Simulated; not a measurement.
# GeS, a composed functional: a self-consistent calculation at fixed positions

Program: an electronic-structure code (development build), plane waves with its own PAW datasets. The cell is a known structure type with other elements put in, at an estimated volume, with no exact symmetry. It was generated, and needn't be a real material.

## Input

Lengths are in Å, energies in eV and positions fractional. Keys for the starting density, mixing and convergence are left out.

```yaml
crystal:
  lattice:
    - [-0.03553523, 2.62299085, 2.44450627]
    - [2.7112167, -0.10838755, 2.51735859]
    - [2.66157885, 2.64620531, -0.0587497]
  atoms:
    - { symbol: Ge, position: [0.965383, 0.047037, 0.011335] }
    - { symbol: S, position: [0.479702, 0.480327, 0.4804] }
kpoints:
  mp_grid: { grid: [6, 6, 6], shift: [0.5, 0.0, 0.5] }
magnetization:
  spin_polarized: false
scf:
  occupations: { method: gaussian, width: 0.011 }
  lower_state_search: "off"
hamiltonian:
  pseudopotentials: { kind: paw }
  xc: { exchange: r2scan, correlation: pbesol }
basis:
  ecutwfc: 500
```

## Result

- Free energy: -5216.8939 eV per cell, -2608.4470 eV per atom (its zero depends on the PAW datasets)
- Energy extrapolated to zero smearing: -5216.8939 eV per cell
- Valence electrons: 20
- k-points at the start of the run: 108
- Spin: not polarised

Electrons near each atom are the smooth valence density's integral over a sphere (radii in Å: Ge 1.40, S 1.32). The spheres may overlap, only waves up to 11 Å⁻¹ are summed, and the values aren't ionic charges.

| Atom | Electrons |
|---|---|
| Ge 1 | 12.81 |
| S 2 | 5.44 |

Long-wave Fourier components of the smooth valence density, as its integral over the cell times exp(-iG·r), in electrons:

| h k l | d, Å | Re | Im |
|---|---|---|---|
| 0 1 0 | 3.125 | 6.61 | -3.17 |
| 0 0 1 | 3.052 | 6.99 | -1.01 |
| 1 0 0 | 3.008 | 6.78 | 1.74 |
| 1 1 1 | 2.959 | 7.06 | -2.31 |
| 0 1 1 | 2.703 | 10.6 | -2.63 |
| 1 0 1 | 2.685 | 11.0 | 1.85 |
| 1 1 0 | 2.508 | 10.4 | -0.15 |
| 1 -1 0 | 1.936 | 6.88 | 3.48 |
| 0 1 -1 | 1.881 | 7.32 | -1.52 |
| 1 1 2 | 1.876 | 7.25 | -1.24 |
| 1 2 1 | 1.842 | 6.55 | -2.66 |
| 1 0 -1 | 1.835 | 6.98 | 1.93 |
| 2 1 1 | 1.788 | 6.95 | 0.65 |
| 1 -1 1 | 1.649 | 5.47 | 2.71 |

This state isn't known to be the ground state.
